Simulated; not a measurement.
# LuSr2O4Br, a composed functional: a self-consistent calculation at fixed positions

Program: an electronic-structure code (development build), plane waves with its own PAW datasets. The cell is a known structure type with other elements put in, at an estimated volume. It was generated, and needn't be a real material.

## Input

Lengths are in Å, energies in eV and positions fractional. Keys for the starting density, mixing and convergence are left out.

```yaml
crystal:
  lattice:
    - [3.860787, 0.0, 0.0]
    - [0.0, 3.860787, 0.0]
    - [0.0, 0.0, 9.167459]
  atoms:
    - { symbol: Lu, position: [0.0, 0.0, 0.0] }
    - { symbol: Sr, position: [0.5, 0.5, 0.7293] }
    - { symbol: Sr, position: [0.5, 0.5, 0.2707] }
    - { symbol: O, position: [0.5, 0.0, 0.854] }
    - { symbol: O, position: [0.0, 0.5, 0.854] }
    - { symbol: O, position: [0.5, 0.0, 0.146] }
    - { symbol: O, position: [0.0, 0.5, 0.146] }
    - { symbol: Br, position: [0.0, 0.0, 0.5] }
kpoints:
  mp_grid: { grid: [5, 5, 2], shift: [0.0, 0.0, 0.5] }
magnetization:
  spin_polarized: false
scf:
  occupations: { method: fermi_dirac }
  lower_state_search: "off"
hamiltonian:
  pseudopotentials: { kind: paw }
  xc: { exchange: rpw86, correlation: pbe }
basis:
  ecutwfc: 420
```

## Result

- Free energy: -27085.0921 eV per cell, -3385.6365 eV per atom (its zero depends on the PAW datasets)
- Energy extrapolated to zero smearing: -27084.9536 eV per cell
- Valence electrons: 76
- k-points at the start of the run: 6
- Spin: not polarised

Electrons near each atom are the smooth valence density's integral over a sphere (radii in Å: Lu 1.40, Sr 1.40, O 0.95, Br 1.40). The spheres may overlap, only waves up to 11 Å⁻¹ are summed, and the values aren't ionic charges.

| Atom | Electrons |
|---|---|
| Lu 1 | 22.90 |
| Sr 2 | 8.39 |
| Sr 3 | 8.39 |
| O 4 | 5.63 |
| O 5 | 5.63 |
| O 6 | 5.63 |
| O 7 | 5.63 |
| Br 8 | 6.11 |

Long-wave Fourier components of the smooth valence density, as its integral over the cell times exp(-iG·r), in electrons:

| h k l | d, Å | Re | Im |
|---|---|---|---|
| 0 0 1 | 9.168 | 29.3 | 0.00 |
| 0 0 2 | 4.584 | 6.52 | 0.00 |
| 0 1 0 | 3.861 | 11.5 | 0.00 |
| 1 0 0 | 3.861 | 11.5 | 0.00 |
| 0 1 1 | 3.558 | 16.4 | 0.00 |
| 0 1 -1 | 3.558 | 16.4 | 0.00 |
| 1 0 1 | 3.558 | 16.4 | 0.00 |
| 1 0 -1 | 3.558 | 16.4 | 0.00 |
| 0 0 3 | 3.056 | 1.06 | 0.00 |
| 0 1 2 | 2.953 | 28.8 | 0.00 |
| 0 1 -2 | 2.953 | 28.8 | 0.00 |
| 1 0 2 | 2.953 | 28.8 | 0.00 |
| 1 0 -2 | 2.953 | 28.8 | 0.00 |
| 1 1 0 | 2.730 | 9.92 | 0.00 |

This state isn't known to be the ground state.
